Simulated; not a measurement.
# OLi2, r2SCAN: a self-consistent calculation at fixed positions

Program: an electronic-structure code (development build), plane waves with its own PAW datasets. The cell matches entry 1514092 of the Crystallography Open Database, at 0.962 times its volume per atom.

## Input

Lengths are in Å, energies in eV and positions fractional. Keys for the starting density, mixing and convergence are left out.

```yaml
crystal:
  lattice:
    - [0.0, 2.27999642, 2.27999642]
    - [2.27999642, 0.0, 2.27999642]
    - [2.27999642, 2.27999642, 0.0]
  atoms:
    - { symbol: O, position: [0.0, 0.0, 0.0] }
    - { symbol: Li, position: [0.25, 0.25, 0.25] }
    - { symbol: Li, position: [0.75, 0.75, 0.75] }
kpoints:
  mp_grid: { grid: [7, 7, 7], shift: [0.0, 0.0, 0.0] }
magnetization:
  spin_polarized: false
scf:
  occupations: { method: fermi_dirac }
  lower_state_search: "off"
hamiltonian:
  pseudopotentials: { kind: paw }
  xc: r2scan
basis:
  ecutwfc: 500
```

## Result

- Free energy: -982.1966 eV per cell, -327.3989 eV per atom (its zero depends on the PAW datasets)
- Energy extrapolated to zero smearing: -982.1966 eV per cell
- Valence electrons: 12
- k-points at the start of the run: 20
- Spin: not polarised

Electrons near each atom are the smooth valence density's integral over a sphere (radii in Å: O 0.95, Li 1.40). The spheres may overlap, only waves up to 11 Å⁻¹ are summed, and the values aren't ionic charges.

| Atom | Electrons |
|---|---|
| O 1 | 5.76 |
| Li 2 | 3.87 |
| Li 3 | 3.87 |

Long-wave Fourier components of the smooth valence density, as its integral over the cell times exp(-iG·r), in electrons:

| h k l | d, Å | Re | Im |
|---|---|---|---|
| 0 1 0 | 2.633 | 4.22 | 0.00 |
| 1 0 0 | 2.633 | 4.22 | 0.00 |
| 1 1 1 | 2.633 | 4.22 | 0.00 |
| 0 0 1 | 2.633 | 4.22 | 0.00 |
| 0 1 1 | 2.280 | 0.34 | 0.00 |
| 1 0 1 | 2.280 | 0.34 | 0.00 |
| 1 1 0 | 2.280 | 0.34 | 0.00 |
| 1 -1 0 | 1.612 | 4.66 | 0.00 |
| 1 2 1 | 1.612 | 4.66 | 0.00 |
| 2 1 1 | 1.612 | 4.66 | 0.00 |
| 0 1 -1 | 1.612 | 4.66 | 0.00 |
| 1 0 -1 | 1.612 | 4.66 | 0.00 |
| 1 1 2 | 1.612 | 4.66 | 0.00 |
| 0 2 1 | 1.375 | 1.39 | 0.00 |

This state isn't known to be the ground state.
